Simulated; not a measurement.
# YPd2Sn, a composed functional: a self-consistent calculation at fixed positions

Program: an electronic-structure code (development build), plane waves with its own PAW datasets. The cell is strained, with displaced atoms. It was generated, and needn't be a real material.

## Input

Lengths are in Å, energies in eV and positions fractional. Keys for the starting density, mixing and convergence are left out.

```yaml
crystal:
  lattice:
    - [0.035341, 3.338394, 3.370152]
    - [3.418616, 0.005566, 3.399927]
    - [3.371785, 3.321338, 0.052397]
  atoms:
    - { symbol: "Y", position: [0.492338, 0.500645, 0.45711] }
    - { symbol: Pd, position: [0.387358, 0.221693, 0.187564], spin: 1.0 }
    - { symbol: Pd, position: [0.734305, 0.781442, 0.746794], spin: 1.0 }
    - { symbol: Sn, position: [0.028441, 0.000408, 0.948156] }
kpoints:
  mp_grid: { grid: [3, 3, 3], shift: [0, 0, 0] }
magnetization:
  spin_polarized: true
scf:
  occupations: { method: methfessel_paxton, width: 0.0426 }
  lower_state_search: full
hamiltonian:
  pseudopotentials: { kind: paw }
  xc:
    exchange: pbe
    correlation: pbe
    exx: { coeff: 0.301, omega: 0.2 }
basis:
  ecutwfc: 420
```

## Result

The hybrid ran on the mesh above. Its free energy and density were then corrected to a 5×5×5 mesh, by adding the change that a PBE run showed between the two meshes.

- Free energy: -23836.0931 eV per cell, -5959.0233 eV per atom (its zero depends on the PAW datasets)
- Valence electrons: 61
- Spin: collinear
- Total spin moment of the cell: about 0.0 μB

Electrons near each atom are the smooth valence density's integral over a sphere (radii in Å: Y 1.40, Pd 1.40, Sn 1.40). The spheres may overlap, only waves up to 11 Å⁻¹ are summed, and the values aren't ionic charges. The spin moments are the program's own, from other spheres that don't overlap.

| Atom | Electrons | Spin moment, μB |
|---|---|---|
| Y 1 | 8.99 | 0.03 |
| Pd 2 | 17.56 | 0.04 |
| Pd 3 | 17.48 | 0.06 |
| Sn 4 | 12.41 | 0.03 |

Long-wave Fourier components of the smooth valence density, as the integral over the cell of the density times exp(-iG·r), in electrons:

| h k l | d, Å | Re | Im |
|---|---|---|---|
| 1 1 1 | 3.909 | 6.29 | -1.25 |
| 0 1 0 | 3.900 | 8.33 | -0.04 |
| 1 0 0 | 3.855 | -8.90 | 2.69 |
| 0 0 1 | 3.829 | 7.86 | 2.40 |
| 0 1 1 | 3.377 | -9.08 | -0.22 |
| 1 1 0 | 3.358 | -7.81 | 7.99 |
| 1 0 1 | 3.327 | -9.49 | 7.41 |
| 1 2 1 | 2.411 | 28.7 | -1.61 |
| 1 -1 0 | 2.374 | 23.7 | -6.27 |
| 2 1 1 | 2.372 | 23.0 | -7.23 |
| 1 1 2 | 2.366 | 27.3 | 5.31 |
| 0 1 -1 | 2.355 | 27.7 | -7.01 |
| 1 0 -1 | 2.353 | 21.3 | -12.0 |
| 0 2 1 | 2.047 | -5.83 | -0.58 |

This state isn't known to be the ground state. The atoms' spin moments are those before the correction to the finer mesh.
